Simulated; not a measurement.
# Pb2CoTeO6SnLiMgPd, a composed functional: a self-consistent calculation at fixed positions

Program: an electronic-structure code (development build), plane waves with its own PAW datasets. The cell is a stack of two films. It was generated, and needn't be a real material.

## Input

Lengths are in Å, energies in eV and positions fractional. Keys for the starting density, mixing and convergence are left out.

```yaml
crystal:
  lattice:
    - [5.052772, -0.0058, -0.061252]
    - [0.006027, -5.731793, 0.132163]
    - [-0.089865, -0.163706, 7.176134]
  atoms:
    - { symbol: Pb, position: [0.315908, 0.150864, 0.413988] }
    - { symbol: Pb, position: [0.824852, 0.656955, 0.40185] }
    - { symbol: Co, position: [0.815626, 0.1556, 0.124832] }
    - { symbol: Te, position: [0.317628, 0.649175, 0.141003] }
    - { symbol: O, position: [0.826888, 0.140518, 0.426249] }
    - { symbol: O, position: [0.554124, 0.421043, 0.138436] }
    - { symbol: O, position: [0.309793, 0.651899, 0.401061] }
    - { symbol: O, position: [0.072725, 0.893228, 0.139801] }
    - { symbol: O, position: [0.08182, 0.421317, 0.127906] }
    - { symbol: O, position: [0.565201, 0.894034, 0.139799] }
    - { symbol: Sn, position: [0.317734, 0.687628, 0.792576] }
    - { symbol: Li, position: [0.79942, 0.429797, 0.778674] }
    - { symbol: Mg, position: [0.29567, 0.187973, 0.774624] }
    - { symbol: Pd, position: [0.80019, 0.928542, 0.782132] }
kpoints:
  mp_grid: { grid: [4, 3, 3], shift: [0.5, 0.5, 0.5] }
magnetization:
  spin_polarized: false
scf:
  occupations: { method: fermi_dirac, width: 0.0992 }
  lower_state_search: "off"
hamiltonian:
  pseudopotentials: { kind: paw }
  xc:
    exchange: { pbe: { weight: 1.0, kappa: 0.624, mu: 0.2447 } }
    correlation: pbe
basis:
  ecutwfc: 420
```

## Result

- Free energy: -54560.8669 eV per cell, -3897.2048 eV per atom (its zero depends on the PAW datasets)
- Energy extrapolated to zero smearing: -54560.7603 eV per cell
- Valence electrons: 142
- k-points at the start of the run: 18
- Spin: not polarised

Electrons near each atom are the smooth valence density's integral over a sphere (radii in Å: Pb 1.40, Co 1.39, Te 1.40, O 0.95, Sn 1.40, Li 1.40, Mg 1.40, Pd 1.40). The spheres may overlap, only waves up to 11 Å⁻¹ are summed, and the values aren't ionic charges.

| Atom | Electrons |
|---|---|
| Pb 1 | 11.86 |
| Pb 2 | 11.87 |
| Co 3 | 16.76 |
| Te 4 | 16.25 |
| O 5 | 5.47 |
| O 6 | 5.84 |
| O 7 | 5.75 |
| O 8 | 5.76 |
| O 9 | 5.84 |
| O 10 | 5.75 |
| Sn 11 | 12.44 |
| Li 12 | 2.64 |
| Mg 13 | 8.97 |
| Pd 14 | 17.11 |

Long-wave Fourier components of the smooth valence density, as its integral over the cell times exp(-iG·r), in electrons:

| h k l | d, Å | Re | Im |
|---|---|---|---|
| 0 0 1 | 7.169 | 13.5 | -18.9 |
| 0 1 0 | 5.727 | 11.3 | 8.64 |
| 1 0 0 | 5.052 | -0.17 | -0.86 |
| 0 1 1 | 4.578 | -4.82 | 12.3 |
| 0 1 -1 | 4.378 | 6.63 | -9.50 |
| 1 0 -1 | 4.178 | -1.79 | 3.20 |
| 1 0 1 | 4.082 | 1.09 | -0.10 |
| 1 1 0 | 3.794 | 16.5 | 15.0 |
| 1 -1 0 | 3.783 | -0.47 | 25.2 |
| 0 0 2 | 3.584 | -22.5 | -5.83 |
| 1 -1 -1 | 3.415 | -12.3 | 8.15 |
| 1 1 1 | 3.370 | 15.9 | -7.07 |
| 1 1 -1 | 3.337 | 27.6 | 18.7 |
| 1 -1 1 | 3.280 | -8.15 | 34.0 |

This state isn't known to be the ground state.
